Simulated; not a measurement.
# Tm3GeMn3Ga2, PBE: a self-consistent calculation at fixed positions

Program: an electronic-structure code (development build), plane waves with its own PAW datasets. The cell is a slab in vacuum. It was generated, and needn't be a real material.

## Input

Lengths are in Å, energies in eV and positions fractional. Keys for the starting density, mixing and convergence are left out.

```yaml
crystal:
  lattice:
    - [4.306972, 0.0, 0.0]
    - [-0.092467, 7.069475, 0.0]
    - [0.0, 0.0, 21.85258916]
  atoms:
    - { symbol: Tm, position: [0.535003, 0.871479, 0.52426062] }
    - { symbol: Tm, position: [0.526502, 0.485762, 0.38896993] }
    - { symbol: Tm, position: [0.515149, 0.32551, 0.54390038] }
    - { symbol: Ge, position: [0.484333, 0.015308, 0.39113878] }
    - { symbol: Mn, position: [0.037254, 0.68093, 0.61103007] }
    - { symbol: Mn, position: [0.076734, 0.829027, 0.40164224] }
    - { symbol: Mn, position: [0.011221, 0.185785, 0.46849818] }
    - { symbol: Ga, position: [0.051205, 0.596461, 0.50034772] }
    - { symbol: Ga, position: [0.047982, 0.052538, 0.57370121] }
kpoints:
  mp_grid: { grid: [4, 3, 1], shift: [0.0, 0.0, 0.0] }
magnetization:
  spin_polarized: false
scf:
  occupations: { method: fermi_dirac }
  lower_state_search: "off"
hamiltonian:
  pseudopotentials: { kind: paw }
  xc: pbe
efield:
  axis: 3
  dipole_correction: true
basis:
  ecutwfc: 420
```

## Result

- Free energy: -62284.1739 eV per cell, -6920.4638 eV per atom (its zero depends on the PAW datasets)
- Energy extrapolated to zero smearing: -62283.3740 eV per cell
- Valence electrons: 154
- k-points at the start of the run: 7
- Spin: not polarised

Electrons near each atom are the smooth valence density's integral over a sphere (radii in Å: Tm 1.40, Ge 1.40, Mn 1.40, Ga 1.40). The spheres may overlap, only waves up to 11 Å⁻¹ are summed, and the values aren't ionic charges.

| Atom | Electrons |
|---|---|
| Tm 1 | 20.95 |
| Tm 2 | 20.76 |
| Tm 3 | 20.92 |
| Ge 4 | 12.92 |
| Mn 5 | 14.04 |
| Mn 6 | 14.31 |
| Mn 7 | 14.20 |
| Ga 8 | 12.09 |
| Ga 9 | 12.14 |

Long-wave Fourier components of the smooth valence density, as its integral over the cell times exp(-iG·r), in electrons:

| h k l | d, Å | Re | Im |
|---|---|---|---|
| 0 0 1 | 21.853 | -135 | -9.94 |
| 0 0 2 | 10.926 | 87.5 | 11.7 |
| 0 0 3 | 7.284 | -32.0 | -2.10 |
| 0 1 0 | 7.069 | 4.87 | 8.41 |
| 0 1 1 | 6.726 | -6.64 | -3.85 |
| 0 1 -1 | 6.726 | -4.77 | -6.31 |
| 0 1 2 | 5.935 | 7.89 | -5.13 |
| 0 1 -2 | 5.935 | 6.87 | -0.80 |
| 0 0 4 | 5.463 | -9.66 | -15.6 |
| 0 1 3 | 5.073 | -6.41 | 13.5 |
| 0 1 -3 | 5.073 | -9.47 | 8.34 |
| 0 0 5 | 4.370 | 25.4 | 33.7 |
| 0 1 4 | 4.323 | 1.67 | -16.4 |
| 0 1 -4 | 4.323 | 9.69 | -11.5 |

This state isn't known to be the ground state.
